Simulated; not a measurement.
# S2Au3Cs, CAM-B3LYP: a self-consistent calculation at fixed positions

Program: an electronic-structure code (development build), plane waves with its own PAW datasets. The cell is strained, with displaced atoms. It was generated, and needn't be a real material.

## Input

Lengths are in Å, energies in eV and positions fractional. Keys for the starting density, mixing and convergence are left out.

```yaml
crystal:
  lattice:
    - [6.355871, 0.068657, -0.010382]
    - [-3.118476, 5.456444, 0.077066]
    - [-0.008518, 0.068089, 5.175587]
  atoms:
    - { symbol: S, position: [0.647735, 0.318405, 0.305215] }
    - { symbol: S, position: [0.348711, 0.679144, 0.689677] }
    - { symbol: Au, position: [0.485143, 0.001178, 0.948853] }
    - { symbol: Au, position: [0.00079, 0.492283, 0.986869] }
    - { symbol: Au, position: [0.460728, 0.461097, 0.02141] }
    - { symbol: Cs, position: [0.014266, 0.997242, 0.446662] }
kpoints:
  mp_grid: { grid: [2, 2, 2], shift: [0, 0, 0] }
magnetization:
  spin_polarized: false
scf:
  occupations: { method: cold, width: 0.0113 }
hamiltonian:
  pseudopotentials: { kind: paw }
  xc: cam_b3lyp
basis:
  ecutwfc: 420
```

## Result

The hybrid ran on the mesh above. Its free energy and density were then corrected to a 3×4×4 mesh, by adding the change that a BLYP run showed between the two meshes.

- Free energy: -47055.4354 eV per cell, -7842.5726 eV per atom (its zero depends on the PAW datasets)
- Valence electrons: 78
- k-points at the start of the run: 8
- Spin: not polarised

Electrons near each atom are the smooth valence density's integral over a sphere (radii in Å: S 1.32, Au 1.40, Cs 1.40). The spheres may overlap, only waves up to 11 Å⁻¹ are summed, and the values aren't ionic charges.

| Atom | Electrons |
|---|---|
| S 1 | 5.36 |
| S 2 | 5.45 |
| Au 3 | 17.89 |
| Au 4 | 17.76 |
| Au 5 | 17.89 |
| Cs 6 | 6.67 |

Long-wave Fourier components of the smooth valence density, as the integral over the cell of the density times exp(-iG·r), in electrons:

| h k l | d, Å | Re | Im |
|---|---|---|---|
| 1 0 0 | 5.552 | -15.2 | -6.21 |
| 0 1 0 | 5.488 | -13.7 | -4.78 |
| 1 -1 0 | 5.449 | -14.6 | -1.42 |
| 0 0 1 | 5.174 | 38.0 | 2.18 |
| 0 1 1 | 3.815 | -23.5 | -0.67 |
| 1 0 1 | 3.804 | -10.0 | -6.99 |
| 1 -1 -1 | 3.783 | -10.4 | 8.60 |
| 1 0 -1 | 3.766 | -20.3 | -1.45 |
| 1 -1 1 | 3.722 | -21.3 | -8.87 |
| 0 1 -1 | 3.716 | -10.5 | -7.81 |
| 1 1 0 | 3.201 | -4.85 | 4.08 |
| 2 -1 0 | 3.177 | -3.32 | -0.50 |
| 1 -2 0 | 3.142 | -3.09 | -0.02 |
| 2 0 0 | 2.776 | 32.4 | 6.58 |

This state isn't known to be the ground state.
